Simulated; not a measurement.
# PtTe2Mn2In2Ni4, a composed functional: a self-consistent calculation at fixed positions

Program: an electronic-structure code (development build), plane waves with its own PAW datasets. The cell is a stack of two films. It was generated, and needn't be a real material.

## Input

Lengths are in Å, energies in eV and positions fractional. Keys for the starting density, mixing and convergence are left out.

```yaml
crystal:
  lattice:
    - [4.078517, -0.008838, -0.014121]
    - [2.046913, -3.621121, 0.039219]
    - [-0.043887, -0.166085, 13.041535]
  atoms:
    - { symbol: Pt, position: [0.285231, 0.219108, 0.334311] }
    - { symbol: Te, position: [0.605595, 0.565291, 0.039692] }
    - { symbol: Te, position: [0.974759, 0.877219, 0.233935] }
    - { symbol: Mn, position: [0.384533, 0.039573, 0.558204] }
    - { symbol: Mn, position: [0.692158, 0.392087, 0.850588] }
    - { symbol: In, position: [0.682939, 0.381195, 0.418491] }
    - { symbol: In, position: [0.022031, 0.725399, 0.708125] }
    - { symbol: Ni, position: [0.010883, 0.735537, 0.491284] }
    - { symbol: Ni, position: [0.3714, 0.054136, 0.782533] }
    - { symbol: Ni, position: [0.702089, 0.397032, 0.639188] }
    - { symbol: Ni, position: [0.031268, 0.715187, 0.927824] }
kpoints:
  mp_grid: { grid: [5, 5, 2], shift: [0.0, 0.5, 0.5] }
magnetization:
  spin_polarized: false
scf:
  occupations: { method: cold, width: 0.0414 }
  lower_state_search: "off"
hamiltonian:
  pseudopotentials: { kind: paw }
  xc: { exchange: { pbe: 0.84, rpbe: 0.16 }, correlation: lda }
basis:
  ecutwfc: 420
```

## Result

- Free energy: -69339.2182 eV per cell, -6303.5653 eV per atom (its zero depends on the PAW datasets)
- Energy extrapolated to zero smearing: -69339.2183 eV per cell
- Valence electrons: 178
- k-points at the start of the run: 25
- Spin: not polarised

Electrons near each atom are the smooth valence density's integral over a sphere (radii in Å: Pt 1.40, Te 1.40, Mn 1.40, In 1.40, Ni 1.38). The spheres may overlap, only waves up to 11 Å⁻¹ are summed, and the values aren't ionic charges.

| Atom | Electrons |
|---|---|
| Pt 1 | 17.35 |
| Te 2 | 14.20 |
| Te 3 | 14.14 |
| Mn 4 | 14.46 |
| Mn 5 | 14.55 |
| In 6 | 12.05 |
| In 7 | 11.82 |
| Ni 8 | 17.78 |
| Ni 9 | 17.69 |
| Ni 10 | 17.76 |
| Ni 11 | 17.57 |

Long-wave Fourier components of the smooth valence density, as its integral over the cell times exp(-iG·r), in electrons:

| h k l | d, Å | Re | Im |
|---|---|---|---|
| 0 0 1 | 13.038 | -21.0 | 26.5 |
| 0 0 2 | 6.519 | 1.60 | 17.6 |
| 0 0 3 | 4.346 | 0.86 | 9.11 |
| 0 1 0 | 3.616 | -7.72 | 7.35 |
| 1 1 0 | 3.559 | 4.66 | 7.90 |
| 1 0 0 | 3.546 | 6.28 | 5.42 |
| 0 1 1 | 3.507 | -11.1 | 9.77 |
| 0 1 -1 | 3.462 | -10.5 | 20.4 |
| 1 1 1 | 3.439 | 20.2 | -3.80 |
| 1 0 -1 | 3.438 | 6.93 | 16.7 |
| 1 1 -1 | 3.428 | -0.54 | -3.11 |
| 1 0 1 | 3.405 | -7.32 | -3.47 |
| 0 0 4 | 3.260 | 7.96 | -5.93 |
| 0 1 2 | 3.197 | -13.3 | 20.0 |

This state isn't known to be the ground state.
